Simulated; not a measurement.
# CoZnSi2O8Ag4, PBE: a self-consistent calculation at fixed positions

Program: an electronic-structure code (development build), plane waves with its own PAW datasets. The cell is a crystal's, with a point defect. It was generated, and needn't be a real material.

## Input

Lengths are in Å, energies in eV and positions fractional. Keys for the starting density, mixing and convergence are left out.

```yaml
crystal:
  lattice:
    - [6.742317, -0.026435, -0.006024]
    - [-0.020838, 5.321094, 0.006314]
    - [0.035376, 0.006068, 5.266983]
  atoms:
    - { symbol: Co, position: [0.996205, 0.188323, 0.993806], spin: 3.0 }
    - { symbol: Zn, position: [0.494779, 0.812417, 0.48714] }
    - { symbol: Si, position: [0.241978, 0.684987, 0.007679] }
    - { symbol: Si, position: [0.75034, 0.297737, 0.51631] }
    - { symbol: O, position: [0.709559, 0.586852, 0.415137] }
    - { symbol: O, position: [0.208576, 0.422209, 0.942679] }
    - { symbol: Ag, position: [0.495107, 0.210681, 0.972278] }
    - { symbol: Ag, position: [0.983122, 0.8009, 0.494252] }
    - { symbol: O, position: [0.310315, 0.71366, 0.320395] }
    - { symbol: O, position: [0.798816, 0.289643, 0.806749] }
    - { symbol: Ag, position: [0.738974, 0.704638, 0.002008] }
    - { symbol: Ag, position: [0.24469, 0.283749, 0.525197] }
    - { symbol: O, position: [0.943716, 0.207407, 0.320288] }
    - { symbol: O, position: [0.441587, 0.777908, 0.866703] }
    - { symbol: O, position: [0.580849, 0.153903, 0.444613] }
    - { symbol: O, position: [0.055429, 0.842977, 0.925403] }
kpoints:
  mp_grid: { grid: [3, 4, 4], shift: [0.0, 0.5, 0.0] }
magnetization:
  spin_polarized: true
scf:
  occupations: { method: fermi_dirac, width: 0.04 }
hamiltonian:
  pseudopotentials: { kind: paw }
  xc: pbe
total_charge: -1
basis:
  ecutwfc: 420
```

## Result

- Free energy: -44602.1358 eV per cell, -2787.6335 eV per atom (its zero depends on the PAW datasets)
- Energy extrapolated to zero smearing: -44602.1325 eV per cell
- Valence electrons: 162
- k-points at the start of the run: 24
- Spin: collinear
- Total spin moment of the cell: about 2.9 μB

Electrons near each atom are the smooth valence density's integral over a sphere (radii in Å: Co 1.39, Zn 1.40, Si 1.40, O 0.95, Ag 1.40). The spheres may overlap, only waves up to 11 Å⁻¹ are summed, and the values aren't ionic charges. The spin moments are the program's own, from other spheres that don't overlap.

| Atom | Electrons | Spin moment, μB |
|---|---|---|
| Co 1 | 17.91 | 2.11 |
| Zn 2 | 12.94 | 0.00 |
| Si 3 | 8.25 | 0.00 |
| Si 4 | 8.31 | 0.00 |
| O 5 | 5.87 | 0.00 |
| O 6 | 6.02 | 0.06 |
| Ag 7 | 18.06 | 0.01 |
| Ag 8 | 18.09 | 0.01 |
| O 9 | 5.95 | 0.00 |
| O 10 | 5.98 | 0.07 |
| Ag 11 | 18.13 | 0.02 |
| Ag 12 | 18.02 | 0.01 |
| O 13 | 5.85 | 0.09 |
| O 14 | 5.87 | 0.00 |
| O 15 | 6.03 | 0.00 |
| O 16 | 5.89 | 0.06 |

Long-wave Fourier components of the smooth valence density, as its integral over the cell times exp(-iG·r), in electrons:

| h k l | d, Å | Re | Im |
|---|---|---|---|
| 1 0 0 | 6.742 | 4.30 | 2.18 |
| 0 1 0 | 5.321 | 5.46 | -4.60 |
| 0 0 1 | 5.267 | 5.70 | 3.55 |
| 1 -1 0 | 4.193 | 18.9 | 1.00 |
| 1 0 1 | 4.162 | 1.86 | 12.0 |
| 1 1 0 | 4.161 | -12.0 | -0.72 |
| 1 0 -1 | 4.139 | -2.96 | 15.3 |
| 0 1 1 | 3.748 | 5.25 | -13.0 |
| 0 1 -1 | 3.739 | -7.79 | -13.3 |
| 2 0 0 | 3.371 | 16.9 | 2.49 |
| 1 -1 1 | 3.283 | 4.80 | 2.76 |
| 1 -1 -1 | 3.277 | -1.27 | 3.08 |
| 1 1 1 | 3.274 | -0.86 | -10.1 |
| 1 1 -1 | 3.256 | 6.78 | -3.98 |

This state isn't known to be the ground state.
